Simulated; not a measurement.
# As4Pa2, PBE with spin-orbit coupling: a self-consistent calculation at fixed positions

Program: an electronic-structure code (development build), plane waves with its own PAW datasets. The cell is strained, with displaced atoms. It was generated, and needn't be a real material.

## Input

Lengths are in Å, energies in eV and positions fractional. Keys for the starting density, mixing and convergence are left out.

```yaml
crystal:
  lattice:
    - [3.880424, -0.042626, 0.07215]
    - [-0.042626, 3.897543, 0.108947]
    - [0.147774, 0.223138, 8.533858]
  atoms:
    - { symbol: As, position: [0.994472, 0.489028, 0.336002] }
    - { symbol: As, position: [0.496545, 0.032078, 0.669723] }
    - { symbol: As, position: [0.001278, 0.984874, 0.014102] }
    - { symbol: As, position: [0.510174, 0.487547, 0.002584] }
    - { symbol: Pa, position: [0.999139, 0.492803, 0.735228] }
    - { symbol: Pa, position: [0.509266, 0.029774, 0.267225] }
kpoints:
  mp_grid: { grid: [5, 5, 2], shift: [0.5, 0.0, 0.0] }
magnetization:
  noncollinear: true
  spin_orbit: true
scf:
  occupations: { method: fermi_dirac, width: 0.0958 }
hamiltonian:
  pseudopotentials: { kind: paw_fr }
  xc: pbe
basis:
  ecutwfc: 420
```

## Result

- Free energy: -46883.2208 eV per cell, -7813.8701 eV per atom (its zero depends on the PAW datasets)
- Energy extrapolated to zero smearing: -46883.1419 eV per cell
- Valence electrons: 86
- k-points at the start of the run: 26
- Spin: spinor wavefunctions, with every site's spin moment under 0.01 μB

Electrons near each atom are the smooth valence density's integral over a sphere (radii in Å: As 1.40, Pa 1.40). The spheres may overlap, only waves up to 11 Å⁻¹ are summed, and the values aren't ionic charges.

| Atom | Electrons |
|---|---|
| As 1 | 14.37 |
| As 2 | 14.37 |
| As 3 | 14.20 |
| As 4 | 14.22 |
| Pa 5 | 9.76 |
| Pa 6 | 9.80 |

Long-wave Fourier components of the smooth valence density, as its integral over the cell times exp(-iG·r), in electrons:

| h k l | d, Å | Re | Im |
|---|---|---|---|
| 0 0 1 | 8.520 | 11.8 | -1.21 |
| 0 0 2 | 4.260 | -3.22 | -1.86 |
| 0 1 0 | 3.893 | -0.32 | -4.63 |
| 1 0 0 | 3.878 | 0.01 | 1.26 |
| 0 1 1 | 3.616 | 0.82 | 8.04 |
| 1 0 1 | 3.579 | 0.60 | -7.49 |
| 1 0 -1 | 3.481 | -1.15 | 8.67 |
| 0 1 -1 | 3.470 | -0.21 | -4.73 |
| 0 1 2 | 2.955 | -1.42 | -14.3 |
| 1 0 2 | 2.922 | -0.07 | 14.3 |
| 0 0 3 | 2.840 | 40.8 | -4.12 |
| 1 0 -2 | 2.817 | 0.97 | -13.6 |
| 0 1 -2 | 2.798 | 0.24 | 18.8 |
| 1 -1 0 | 2.780 | -7.83 | -4.49 |

This state isn't known to be the ground state.
